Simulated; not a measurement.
# CB2Ni3, PBE +U: a self-consistent calculation at fixed positions

Program: an electronic-structure code (development build), plane waves with its own PAW datasets. The cell is a known structure type with other elements put in, at an estimated volume. It was generated, and needn't be a real material.

## Input

Lengths are in Å, energies in eV and positions fractional. Keys for the starting density, mixing and convergence are left out.

```yaml
crystal:
  lattice:
    - [4.863065, 0.0, 0.0]
    - [-2.431533, 4.21154, 0.0]
    - [0.0, 0.0, 2.620402]
  atoms:
    - { symbol: C, position: [0.0, 0.0, 0.0] }
    - { symbol: B, position: [0.3333, 0.6667, 0.0] }
    - { symbol: B, position: [0.6666, 0.3333, 0.0] }
    - { symbol: Ni, position: [0.5, 0.0, 0.5] }
    - { symbol: Ni, position: [0.5, 0.5, 0.5] }
    - { symbol: Ni, position: [0.0, 0.5, 0.5] }
kpoints:
  mp_grid: { grid: [4, 4, 7], shift: [0.0, 0.0, 0.0] }
magnetization:
  spin_polarized: false
scf:
  occupations: { method: fermi_dirac }
  lower_state_search: "off"
hamiltonian:
  pseudopotentials: { kind: paw }
  xc: pbe
  hubbard:
    projectors: all-electron-ortho-atomic
    sites: [{ species: Ni, l: d, u_eff: 5.16 }]
basis:
  ecutwfc: 420
```

## Result

- Free energy: -18067.6173 eV per cell, -3011.2695 eV per atom (its zero depends on the PAW datasets)
- Energy extrapolated to zero smearing: -18067.5697 eV per cell
- Valence electrons: 64
- k-points at the start of the run: 28
- Spin: not polarised

Electrons near each atom are the smooth valence density's integral over a sphere (radii in Å: C 1.06, B 1.15, Ni 1.38). The spheres may overlap, only waves up to 11 Å⁻¹ are summed, and the values aren't ionic charges.

| Atom | Electrons |
|---|---|
| C 1 | 2.99 |
| B 2 | 3.53 |
| B 3 | 3.53 |
| Ni 4 | 18.78 |
| Ni 5 | 18.78 |
| Ni 6 | 18.78 |

Eigenvalues of the Hubbard occupation matrices (for one spin):

- Ni 4 3d: 0.82 0.85 0.91 0.91 0.95
- Ni 5 3d: 0.82 0.85 0.91 0.91 0.95
- Ni 6 3d: 0.82 0.85 0.91 0.91 0.95

Long-wave Fourier components of the smooth valence density, as its integral over the cell times exp(-iG·r), in electrons:

| h k l | d, Å | Re | Im |
|---|---|---|---|
| 0 1 0 | 4.212 | -14.5 | 0.00 |
| 1 0 0 | 4.212 | -14.5 | 0.00 |
| 1 -1 0 | 4.212 | -14.5 | 0.00 |
| 0 0 1 | 2.620 | -34.3 | 0.00 |
| 1 1 0 | 2.432 | -8.77 | 0.00 |
| 1 -2 0 | 2.432 | -8.77 | 0.00 |
| 2 -1 0 | 2.432 | -8.77 | 0.00 |
| 0 1 1 | 2.225 | 12.0 | 0.00 |
| 0 1 -1 | 2.225 | 12.0 | 0.00 |
| 1 0 1 | 2.225 | 12.0 | 0.00 |
| 1 0 -1 | 2.225 | 12.0 | 0.00 |
| 1 -1 1 | 2.225 | 12.0 | 0.00 |
| 1 -1 -1 | 2.225 | 12.0 | 0.00 |
| 0 2 0 | 2.106 | 33.5 | 0.00 |

This state isn't known to be the ground state.
